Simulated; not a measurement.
# Sr4Sn2S8, r2SCAN: a self-consistent calculation at fixed positions

Program: an electronic-structure code (development build), plane waves with its own PAW datasets. The cell is a slab in vacuum. It was generated, and needn't be a real material.

## Input

Lengths are in Å, energies in eV and positions fractional. Keys for the starting density, mixing and convergence are left out.

```yaml
crystal:
  lattice:
    - [9.841456, 0.0, 0.0]
    - [-0.060437, 6.314341, 0.0]
    - [0.0, 0.0, 22.55602694]
  atoms:
    - { symbol: Sr, position: [0.990492, 0.073552, 0.44062854] }
    - { symbol: Sr, position: [0.494388, 0.093939, 0.4402395] }
    - { symbol: Sr, position: [0.760937, 0.197171, 0.61531318] }
    - { symbol: Sr, position: [0.229714, 0.660039, 0.51120986] }
    - { symbol: Sn, position: [0.752896, 0.744131, 0.5101853] }
    - { symbol: Sn, position: [0.242922, 0.112633, 0.62316059] }
    - { symbol: S, position: [0.941489, 0.852485, 0.5597645] }
    - { symbol: S, position: [0.068934, 0.580098, 0.41014624] }
    - { symbol: S, position: [0.539331, 0.871462, 0.55172458] }
    - { symbol: S, position: [0.425645, 0.575316, 0.41052862] }
    - { symbol: S, position: [0.754327, 0.352127, 0.49112038] }
    - { symbol: S, position: [0.25203, 0.225172, 0.52676677] }
    - { symbol: S, position: [0.759548, 0.910079, 0.40672017] }
    - { symbol: S, position: [0.241872, 0.06541, 0.37683942] }
kpoints:
  mp_grid: { grid: [2, 3, 1], shift: [0.5, 0.0, 0.0] }
magnetization:
  spin_polarized: false
scf:
  occupations: { method: fermi_dirac }
  lower_state_search: "off"
hamiltonian:
  pseudopotentials: { kind: paw }
  xc: r2scan
efield:
  axis: 3
  dipole_correction: true
  amplitude: 0.124
basis:
  ecutwfc: 500
```

## Result

- Free energy: -33554.6726 eV per cell, -2396.7623 eV per atom (its zero depends on the PAW datasets)
- Energy extrapolated to zero smearing: -33554.4729 eV per cell
- Valence electrons: 116
- k-points at the start of the run: 3
- Spin: not polarised

Electrons near each atom are the smooth valence density's integral over a sphere (radii in Å: Sr 1.40, Sn 1.40, S 1.32). The spheres may overlap, only waves up to 11 Å⁻¹ are summed, and the values aren't ionic charges.

| Atom | Electrons |
|---|---|
| Sr 1 | 8.08 |
| Sr 2 | 8.00 |
| Sr 3 | 7.93 |
| Sr 4 | 8.03 |
| Sn 5 | 12.35 |
| Sn 6 | 12.18 |
| S 7 | 5.42 |
| S 8 | 5.02 |
| S 9 | 5.29 |
| S 10 | 4.99 |
| S 11 | 5.25 |
| S 12 | 5.38 |
| S 13 | 5.29 |
| S 14 | 5.03 |

Long-wave Fourier components of the smooth valence density, as the integral over the cell of the density times exp(-iG·r), in electrons:

| h k l | d, Å | Re | Im |
|---|---|---|---|
| 0 0 1 | 22.556 | -101 | 1.16 |
| 0 0 2 | 11.278 | 64.4 | 0.06 |
| 1 0 0 | 9.841 | 3.14 | -1.66 |
| 1 0 1 | 9.020 | -2.55 | -0.71 |
| 1 0 -1 | 9.020 | -2.52 | -1.98 |
| 0 0 3 | 7.519 | -24.0 | -3.68 |
| 1 0 2 | 7.415 | 1.38 | 7.13 |
| 1 0 -2 | 7.415 | 0.78 | 8.89 |
| 0 1 0 | 6.314 | 24.9 | -0.10 |
| 0 1 1 | 6.081 | -12.8 | 1.33 |
| 0 1 -1 | 6.081 | -26.1 | -7.89 |
| 1 0 3 | 5.974 | -0.42 | -12.6 |
| 1 0 -3 | 5.974 | 1.18 | -13.8 |
| 0 0 4 | 5.639 | -3.35 | 7.25 |

This state isn't known to be the ground state.
